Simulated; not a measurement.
# Sr2Si2Hg2Se8, r2SCAN: a self-consistent calculation at fixed positions

Program: an electronic-structure code (development build), plane waves with its own PAW datasets. The cell is a known structure type with other elements put in, then strained and with its atoms displaced. It was generated, and needn't be a real material.

## Input

Lengths are in Å, energies in eV and positions fractional. Keys for the starting density, mixing and convergence are left out.

```yaml
crystal:
  lattice:
    - [-10.959566, 0.050301, -0.223431]
    - [0.09336, -5.292498, 3.309803]
    - [0.043486, 5.272128, 3.276827]
  atoms:
    - { symbol: Sr, position: [0.012573, 0.242828, 0.252937] }
    - { symbol: Sr, position: [0.49008, 0.262187, 0.284094] }
    - { symbol: Si, position: [0.767356, 0.557141, 0.011829] }
    - { symbol: Si, position: [0.236414, 0.949926, 0.531211] }
    - { symbol: Hg, position: [0.742581, 0.875272, 0.533652] }
    - { symbol: Hg, position: [0.231937, 0.55119, 0.887039] }
    - { symbol: Se, position: [0.928092, 0.701237, 0.1912] }
    - { symbol: Se, position: [0.075352, 0.159743, 0.699137] }
    - { symbol: Se, position: [0.581587, 0.722973, 0.206006] }
    - { symbol: Se, position: [0.450673, 0.209319, 0.72656] }
    - { symbol: Se, position: [0.734596, 0.161085, 0.964296] }
    - { symbol: Se, position: [0.255183, 0.013768, 0.160457] }
    - { symbol: Se, position: [0.752143, 0.445988, 0.602879] }
    - { symbol: Se, position: [0.279153, 0.613336, 0.471637] }
kpoints:
  mp_grid: { grid: [2, 3, 3], shift: [0.0, 0.5, 0.5] }
magnetization:
  spin_polarized: false
scf:
  occupations: { method: cold, width: 0.0955 }
  lower_state_search: "off"
hamiltonian:
  pseudopotentials: { kind: paw }
  xc: r2scan
basis:
  ecutwfc: 500
```

## Result

- Free energy: -79879.9685 eV per cell, -5705.7120 eV per atom (its zero depends on the PAW datasets)
- Energy extrapolated to zero smearing: -79879.9685 eV per cell
- Valence electrons: 196
- k-points at the start of the run: 10
- Spin: not polarised

Electrons near each atom are the smooth valence density's integral over a sphere (radii in Å: Sr 1.40, Si 1.40, Hg 1.40, Se 1.40). The spheres may overlap, only waves up to 11 Å⁻¹ are summed, and the values aren't ionic charges.

| Atom | Electrons |
|---|---|
| Sr 1 | 7.95 |
| Sr 2 | 8.01 |
| Si 3 | 3.85 |
| Si 4 | 3.71 |
| Hg 5 | 18.65 |
| Hg 6 | 18.49 |
| Se 7 | 15.35 |
| Se 8 | 15.15 |
| Se 9 | 15.11 |
| Se 10 | 14.91 |
| Se 11 | 15.16 |
| Se 12 | 15.12 |
| Se 13 | 15.09 |
| Se 14 | 15.32 |

Long-wave Fourier components of the smooth valence density, as its integral over the cell times exp(-iG·r), in electrons:

| h k l | d, Å | Re | Im |
|---|---|---|---|
| 1 0 0 | 10.952 | -3.31 | 1.68 |
| 0 1 0 | 5.602 | -2.25 | -2.66 |
| 0 0 1 | 5.572 | -6.86 | -1.80 |
| 2 0 0 | 5.476 | -43.4 | -6.01 |
| 0 1 -1 | 5.282 | -33.7 | -2.51 |
| 1 -1 0 | 5.070 | 6.07 | 4.17 |
| 1 0 -1 | 5.027 | -0.01 | -9.16 |
| 1 1 0 | 4.909 | -4.85 | 8.35 |
| 1 0 1 | 4.907 | 7.35 | -8.81 |
| 1 -1 1 | 4.775 | -27.0 | -11.3 |
| 1 1 -1 | 4.741 | 22.4 | -6.07 |
| 2 -1 0 | 3.996 | 11.3 | 14.8 |
| 2 0 -1 | 3.966 | 0.42 | 14.2 |
| 2 0 1 | 3.848 | 11.2 | -22.8 |

This state isn't known to be the ground state.
